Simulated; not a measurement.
# Rb4Ge2As4, PBE0: a self-consistent calculation at fixed positions

Program: an electronic-structure code (development build), plane waves with its own PAW datasets. The cell is a known structure type with other elements put in, then strained and with its atoms displaced. It was generated, and needn't be a real material.

## Input

Lengths are in Å, energies in eV and positions fractional. Keys for the starting density, mixing and convergence are left out.

```yaml
crystal:
  lattice:
    - [0.00628, 0.103135, 6.238956]
    - [7.218901, -3.888874, 3.06572]
    - [7.232321, 3.926408, -3.05161]
  atoms:
    - { symbol: Rb, position: [0.322059, 0.039869, 0.66515] }
    - { symbol: Rb, position: [0.721673, 0.964579, 0.335093] }
    - { symbol: Rb, position: [0.19737, 0.678515, 0.015093] }
    - { symbol: Rb, position: [0.831092, 0.32255, 0.944255] }
    - { symbol: Ge, position: [0.271639, 0.479756, 0.510796] }
    - { symbol: Ge, position: [0.761705, 0.48211, 0.50451] }
    - { symbol: As, position: [0.34756, 0.759074, 0.435473] }
    - { symbol: As, position: [0.649125, 0.240356, 0.578323] }
    - { symbol: As, position: [0.185254, 0.434993, 0.782303] }
    - { symbol: As, position: [0.769597, 0.569054, 0.224658] }
kpoints:
  mp_grid: { grid: [2, 2, 2], shift: [0, 0, 0] }
magnetization:
  spin_polarized: false
scf:
  occupations: { method: fermi_dirac, width: 0.0283 }
hamiltonian:
  pseudopotentials: { kind: paw }
  xc: pbe0
basis:
  ecutwfc: 420
```

## Result

The hybrid ran on the mesh above. Its free energy and density were then corrected to a 4×3×3 mesh, by adding the change that a PBE run showed between the two meshes.

- Free energy: -41101.9070 eV per cell, -4110.1907 eV per atom (its zero depends on the PAW datasets)
- Valence electrons: 124
- k-points at the start of the run: 8
- Spin: not polarised

Electrons near each atom are the smooth valence density's integral over a sphere (radii in Å: Rb 1.40, Ge 1.40, As 1.40). The spheres may overlap, only waves up to 11 Å⁻¹ are summed, and the values aren't ionic charges.

| Atom | Electrons |
|---|---|
| Rb 1 | 7.47 |
| Rb 2 | 7.47 |
| Rb 3 | 7.48 |
| Rb 4 | 7.47 |
| Ge 5 | 12.98 |
| Ge 6 | 13.05 |
| As 7 | 14.03 |
| As 8 | 14.27 |
| As 9 | 13.99 |
| As 10 | 14.04 |

Long-wave Fourier components of the smooth valence density, as its integral over the cell times exp(-iG·r), in electrons:

| h k l | d, Å | Re | Im |
|---|---|---|---|
| 0 1 1 | 7.226 | 35.3 | 0.72 |
| 0 0 1 | 6.957 | -38.8 | 4.03 |
| 0 1 0 | 6.927 | -41.2 | -2.89 |
| 1 1 0 | 5.730 | 6.23 | -1.67 |
| 1 0 -1 | 5.722 | -1.05 | -3.20 |
| 1 0 0 | 4.976 | -7.83 | 0.96 |
| 1 1 -1 | 4.824 | 5.25 | 1.47 |
| 0 1 2 | 4.124 | -23.5 | -0.29 |
| 1 1 1 | 4.107 | -25.1 | -2.94 |
| 0 2 1 | 4.106 | -23.0 | -5.48 |
| 1 -1 -1 | 4.090 | 15.9 | 8.40 |
| 1 0 -2 | 4.015 | -18.4 | -9.31 |
| 1 2 0 | 4.009 | 18.3 | 5.06 |
| 0 1 -1 | 3.958 | -17.7 | 3.98 |

This state isn't known to be the ground state.
